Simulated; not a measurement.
# Te6Cr2Ge2Sn, a composed functional: a self-consistent calculation at fixed positions

Program: an electronic-structure code (development build), plane waves with its own PAW datasets. The cell is a crystal's, with a point defect. It was generated, and needn't be a real material.

## Input

Lengths are in Å, energies in eV and positions fractional. Keys for the starting density, mixing and convergence are left out.

```yaml
crystal:
  lattice:
    - [7.03658, 0.082689, 0.026174]
    - [-3.446679, 6.164809, -0.002176]
    - [-3.468224, 2.039983, 7.267855]
  atoms:
    - { symbol: Te, position: [0.90939, 0.712053, 0.741531] }
    - { symbol: Te, position: [0.287113, 0.458258, 0.735688] }
    - { symbol: Te, position: [0.547668, 0.083533, 0.754022] }
    - { symbol: Te, position: [0.105986, 0.291978, 0.255729] }
    - { symbol: Te, position: [0.716839, 0.560026, 0.251664] }
    - { symbol: Te, position: [0.443307, 0.901823, 0.26127] }
    - { symbol: Cr, position: [0.330842, 0.670554, 0.00111] }
    - { symbol: Cr, position: [0.666098, 0.344558, 0.004875] }
    - { symbol: Ge, position: [0.056945, 0.948978, 0.173277] }
    - { symbol: Ge, position: [0.940256, 0.061752, 0.816436] }
    - { symbol: Sn, position: [0.221714, 0.833234, 0.529962] }
kpoints:
  mp_grid: { grid: [3, 3, 3], shift: [0.0, 0.5, 0.0] }
magnetization:
  spin_polarized: false
scf:
  occupations: { method: fermi_dirac }
  lower_state_search: "off"
hamiltonian:
  pseudopotentials: { kind: paw }
  xc: { exchange: r2scan, correlation: pbesol }
basis:
  ecutwfc: 500
```

## Result

- Free energy: -63458.4930 eV per cell, -5768.9539 eV per atom (its zero depends on the PAW datasets)
- Energy extrapolated to zero smearing: -63458.2955 eV per cell
- Valence electrons: 166
- k-points at the start of the run: 14
- Spin: not polarised

Electrons near each atom are the smooth valence density's integral over a sphere (radii in Å: Te 1.40, Cr 1.40, Ge 1.40, Sn 1.40). The spheres may overlap, only waves up to 11 Å⁻¹ are summed, and the values aren't ionic charges.

| Atom | Electrons |
|---|---|
| Te 1 | 14.11 |
| Te 2 | 14.19 |
| Te 3 | 14.19 |
| Te 4 | 14.11 |
| Te 5 | 14.08 |
| Te 6 | 14.12 |
| Cr 7 | 12.92 |
| Cr 8 | 12.82 |
| Ge 9 | 13.03 |
| Ge 10 | 12.82 |
| Sn 11 | 12.38 |

Long-wave Fourier components of the smooth valence density, as its integral over the cell times exp(-iG·r), in electrons:

| h k l | d, Å | Re | Im |
|---|---|---|---|
| 0 0 1 | 7.277 | 21.4 | 2.04 |
| 0 1 0 | 5.963 | 6.54 | 12.7 |
| 1 0 0 | 5.961 | 3.45 | -13.3 |
| 1 -1 -1 | 5.832 | 9.32 | 9.53 |
| 0 1 1 | 5.402 | -4.74 | -7.86 |
| 1 0 -1 | 5.361 | -0.66 | 11.0 |
| 1 -1 0 | 5.309 | -4.70 | -6.48 |
| 1 0 1 | 4.108 | -7.04 | 11.5 |
| 0 1 -1 | 4.091 | -8.68 | -10.3 |
| 1 -1 -2 | 4.046 | -11.2 | -7.12 |
| 0 0 2 | 3.639 | -48.3 | -5.10 |
| 1 1 0 | 3.603 | 18.6 | -4.37 |
| 0 1 2 | 3.576 | -2.25 | 7.97 |
| 1 0 -2 | 3.553 | -3.94 | -4.97 |

This state isn't known to be the ground state.
